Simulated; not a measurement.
# Li3ZnBi2, PBE: a self-consistent calculation at fixed positions

Program: an electronic-structure code (development build), plane waves with its own PAW datasets. The cell is a known structure type with other elements put in, at an estimated volume. It was generated, and needn't be a real material.

## Input

Lengths are in Å, energies in eV and positions fractional. Keys for the starting density, mixing and convergence are left out.

```yaml
crystal:
  lattice:
    - [4.394383, 0.0, 0.0]
    - [-2.197192, 3.805649, 0.0]
    - [0.0, 0.0, 6.971949]
  atoms:
    - { symbol: Li, position: [0.3333, 0.6667, 0.643] }
    - { symbol: Li, position: [0.6667, 0.3333, 0.357] }
    - { symbol: Li, position: [0.0, 0.0, 0.5] }
    - { symbol: Zn, position: [0.0, 0.0, 0.0] }
    - { symbol: Bi, position: [0.3333, 0.6667, 0.24612] }
    - { symbol: Bi, position: [0.6667, 0.3333, 0.75388] }
kpoints:
  mp_grid: { grid: [5, 5, 3], shift: [0.0, 0.0, 0.0] }
magnetization:
  spin_polarized: false
scf:
  occupations: { method: fermi_dirac }
  lower_state_search: "off"
hamiltonian:
  pseudopotentials: { kind: paw }
  xc: pbe
basis:
  ecutwfc: 420
```

## Result

- Free energy: -28727.0746 eV per cell, -4787.8458 eV per atom (its zero depends on the PAW datasets)
- Energy extrapolated to zero smearing: -28727.0360 eV per cell
- Valence electrons: 51
- k-points at the start of the run: 24
- Spin: not polarised

Electrons near each atom are the smooth valence density's integral over a sphere (radii in Å: Li 1.40, Zn 1.40, Bi 1.40). The spheres may overlap, only waves up to 11 Å⁻¹ are summed, and the values aren't ionic charges.

| Atom | Electrons |
|---|---|
| Li 1 | 2.98 |
| Li 2 | 2.98 |
| Li 3 | 2.71 |
| Zn 4 | 10.94 |
| Bi 5 | 12.98 |
| Bi 6 | 12.98 |

Long-wave Fourier components of the smooth valence density, as its integral over the cell times exp(-iG·r), in electrons:

| h k l | d, Å | Re | Im |
|---|---|---|---|
| 0 0 1 | 6.972 | 5.76 | 0.00 |
| 0 1 0 | 3.806 | -0.48 | 0.00 |
| 1 0 0 | 3.806 | -0.48 | 0.00 |
| 1 -1 0 | 3.806 | -0.49 | 0.00 |
| 0 0 2 | 3.486 | -8.12 | 0.00 |
| 0 1 1 | 3.340 | 20.6 | 0.00 |
| 0 1 -1 | 3.340 | -4.66 | 0.00 |
| 1 0 1 | 3.340 | -4.66 | 0.00 |
| 1 0 -1 | 3.340 | 20.6 | 0.00 |
| 1 -1 1 | 3.340 | 20.6 | 0.00 |
| 1 -1 -1 | 3.340 | -4.65 | 0.00 |
| 0 1 2 | 2.571 | 19.6 | 0.00 |
| 0 1 -2 | 2.571 | 12.8 | 0.00 |
| 1 0 2 | 2.571 | 12.8 | 0.00 |

This state isn't known to be the ground state.
